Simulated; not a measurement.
# MgZnAg2, revPBE: a self-consistent calculation at fixed positions

Program: an electronic-structure code (development build), plane waves with its own PAW datasets. The cell is strained, with displaced atoms. It was generated, and needn't be a real material.

## Input

Lengths are in Å, energies in eV and positions fractional. Keys for the starting density, mixing and convergence are left out.

```yaml
crystal:
  lattice:
    - [-0.010627, 3.25705, 3.225869]
    - [3.307066, -0.044059, 3.259301]
    - [3.265141, 3.248557, -0.002134]
  atoms:
    - { symbol: Mg, position: [0.035398, 0.953389, 0.945563] }
    - { symbol: Zn, position: [0.593362, 0.475989, 0.449655] }
    - { symbol: Ag, position: [0.223488, 0.22796, 0.267947] }
    - { symbol: Ag, position: [0.752798, 0.825256, 0.706351] }
kpoints:
  mp_grid: { grid: [5, 5, 5], shift: [0.5, 0.0, 0.5] }
magnetization:
  spin_polarized: false
scf:
  occupations: { method: fermi_dirac }
  lower_state_search: "off"
hamiltonian:
  pseudopotentials: { kind: paw }
  xc: revpbe
basis:
  ecutwfc: 420
```

## Result

- Free energy: -20441.0032 eV per cell, -5110.2508 eV per atom (its zero depends on the PAW datasets)
- Energy extrapolated to zero smearing: -20440.9862 eV per cell
- Valence electrons: 60
- k-points at the start of the run: 63
- Spin: not polarised

Electrons near each atom are the smooth valence density's integral over a sphere (radii in Å: Mg 1.40, Zn 1.40, Ag 1.40). The spheres may overlap, only waves up to 11 Å⁻¹ are summed, and the values aren't ionic charges.

| Atom | Electrons |
|---|---|
| Mg 1 | 9.10 |
| Zn 2 | 11.28 |
| Ag 3 | 18.18 |
| Ag 4 | 18.17 |

Long-wave Fourier components of the smooth valence density, as its integral over the cell times exp(-iG·r), in electrons:

| h k l | d, Å | Re | Im |
|---|---|---|---|
| 0 1 0 | 3.821 | 6.81 | -0.63 |
| 1 0 0 | 3.769 | 2.43 | 3.70 |
| 0 0 1 | 3.757 | -7.19 | -0.75 |
| 1 1 1 | 3.754 | -8.11 | 4.33 |
| 0 1 1 | 3.291 | -12.8 | 10.8 |
| 1 0 1 | 3.274 | -10.5 | -5.60 |
| 1 1 0 | 3.243 | -9.18 | -0.93 |
| 1 -1 0 | 2.340 | 29.8 | -3.19 |
| 1 2 1 | 2.321 | 29.0 | 1.17 |
| 0 1 -1 | 2.317 | 30.2 | -5.77 |
| 1 1 2 | 2.303 | 31.2 | 6.98 |
| 1 0 -1 | 2.299 | 28.5 | -8.98 |
| 2 1 1 | 2.292 | 30.2 | -2.24 |
| 0 2 1 | 1.997 | -8.26 | 2.64 |

This state isn't known to be the ground state.
